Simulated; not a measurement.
# Se6Bi12O12, a composed functional: a self-consistent calculation at fixed positions

Program: an electronic-structure code (development build), plane waves with its own PAW datasets. The cell is a slab in vacuum. It was generated, and needn't be a real material.

## Input

Lengths are in Å, energies in eV and positions fractional. Keys for the starting density, mixing and convergence are left out.

```yaml
crystal:
  lattice:
    - [3.822633, 0.0, 0.0]
    - [1.886295, 6.285806, 0.0]
    - [0.0, 0.0, 38.43636349]
  atoms:
    - { symbol: Se, position: [0.003344, 0.079489, 0.27231403] }
    - { symbol: Se, position: [0.876092, 0.335602, 0.36580106] }
    - { symbol: Se, position: [0.782961, 0.430604, 0.46028139] }
    - { symbol: Se, position: [0.658181, 0.622826, 0.55360008] }
    - { symbol: Se, position: [0.591956, 0.775735, 0.65583375] }
    - { symbol: Se, position: [0.529012, 0.946132, 0.74819088] }
    - { symbol: Bi, position: [0.33382, 0.430671, 0.29847993] }
    - { symbol: Bi, position: [0.152764, 0.632514, 0.3987226] }
    - { symbol: Bi, position: [0.113539, 0.799827, 0.48678397] }
    - { symbol: Bi, position: [0.008505, 0.027837, 0.59207509] }
    - { symbol: Bi, position: [0.021199, 0.126399, 0.68726227] }
    - { symbol: Bi, position: [0.771711, 0.328013, 0.77885525] }
    - { symbol: Bi, position: [0.687534, 0.720796, 0.2328184] }
    - { symbol: Bi, position: [0.52533, 0.92734, 0.32775087] }
    - { symbol: Bi, position: [0.463064, 0.083058, 0.43218354] }
    - { symbol: Bi, position: [0.372258, 0.269458, 0.52648936] }
    - { symbol: Bi, position: [0.283458, 0.456701, 0.61492442] }
    - { symbol: Bi, position: [0.272047, 0.592692, 0.71166544] }
    - { symbol: O, position: [0.986357, 0.011165, 0.22114475] }
    - { symbol: O, position: [0.866917, 0.262479, 0.32029454] }
    - { symbol: O, position: [0.835101, 0.338768, 0.41278827] }
    - { symbol: O, position: [0.719759, 0.582322, 0.50311121] }
    - { symbol: O, position: [0.64449, 0.734596, 0.60331335] }
    - { symbol: O, position: [0.60138, 0.907261, 0.69674485] }
    - { symbol: O, position: [0.439879, 0.096714, 0.26822186] }
    - { symbol: O, position: [0.383809, 0.250409, 0.36709226] }
    - { symbol: O, position: [0.272085, 0.447659, 0.46036247] }
    - { symbol: O, position: [0.228417, 0.607894, 0.55417385] }
    - { symbol: O, position: [0.095592, 0.790697, 0.65601796] }
    - { symbol: O, position: [0.041192, 0.965542, 0.7444539] }
kpoints:
  mp_grid: { grid: [5, 3, 1], shift: [0.5, 0.0, 0.0] }
magnetization:
  spin_polarized: false
scf:
  occupations: { method: fermi_dirac }
  lower_state_search: "off"
hamiltonian:
  pseudopotentials: { kind: paw }
  xc: { exchange: slater, correlation: lyp }
efield:
  axis: 3
  dipole_correction: true
basis:
  ecutwfc: 420
```

## Result

- Free energy: -182276.5908 eV per cell, -6075.8864 eV per atom (its zero depends on the PAW datasets)
- Energy extrapolated to zero smearing: -182276.3610 eV per cell
- Valence electrons: 348
- k-points at the start of the run: 8
- Spin: not polarised

Electrons near each atom are the smooth valence density's integral over a sphere (radii in Å: Se 1.40, Bi 1.40, O 0.95). The spheres may overlap, only waves up to 11 Å⁻¹ are summed, and the values aren't ionic charges.

| Atom | Electrons |
|---|---|
| Se 1 | 15.79 |
| Se 2 | 16.16 |
| Se 3 | 15.93 |
| Se 4 | 16.05 |
| Se 5 | 16.02 |
| Se 6 | 15.47 |
| Bi 7 | 12.78 |
| Bi 8 | 12.72 |
| Bi 9 | 12.72 |
| Bi 10 | 12.66 |
| Bi 11 | 12.73 |
| Bi 12 | 12.65 |
| Bi 13 | 12.57 |
| Bi 14 | 12.67 |
| Bi 15 | 12.72 |
| Bi 16 | 12.70 |
| Bi 17 | 12.69 |
| Bi 18 | 12.74 |
| O 19 | 5.39 |
| O 20 | 5.74 |
| O 21 | 5.75 |
| O 22 | 5.70 |
| O 23 | 5.59 |
| O 24 | 5.76 |
| O 25 | 5.76 |
| O 26 | 5.63 |
| O 27 | 5.72 |
| O 28 | 5.81 |
| O 29 | 5.73 |
| O 30 | 5.68 |

Long-wave Fourier components of the smooth valence density, as its integral over the cell times exp(-iG·r), in electrons:

| h k l | d, Å | Re | Im |
|---|---|---|---|
| 0 0 1 | 38.436 | -187 | 3.80 |
| 0 0 2 | 19.218 | -42.6 | 1.45 |
| 0 0 3 | 12.812 | 46.1 | -5.43 |
| 0 0 4 | 9.609 | 39.9 | 2.95 |
| 0 0 5 | 7.687 | -18.0 | -2.96 |
| 0 0 6 | 6.406 | -27.8 | 5.46 |
| 0 1 0 | 6.286 | -3.71 | 0.21 |
| 0 1 1 | 6.203 | -3.75 | 2.82 |
| 0 1 -1 | 6.203 | 60.2 | -6.12 |
| 0 1 2 | 5.974 | -1.34 | -9.12 |
| 0 1 -2 | 5.974 | -106 | 14.4 |
| 0 1 3 | 5.643 | 2.71 | 3.39 |
| 0 1 -3 | 5.643 | 47.0 | -8.38 |
| 0 0 7 | 5.491 | 6.62 | -3.34 |

This state isn't known to be the ground state.
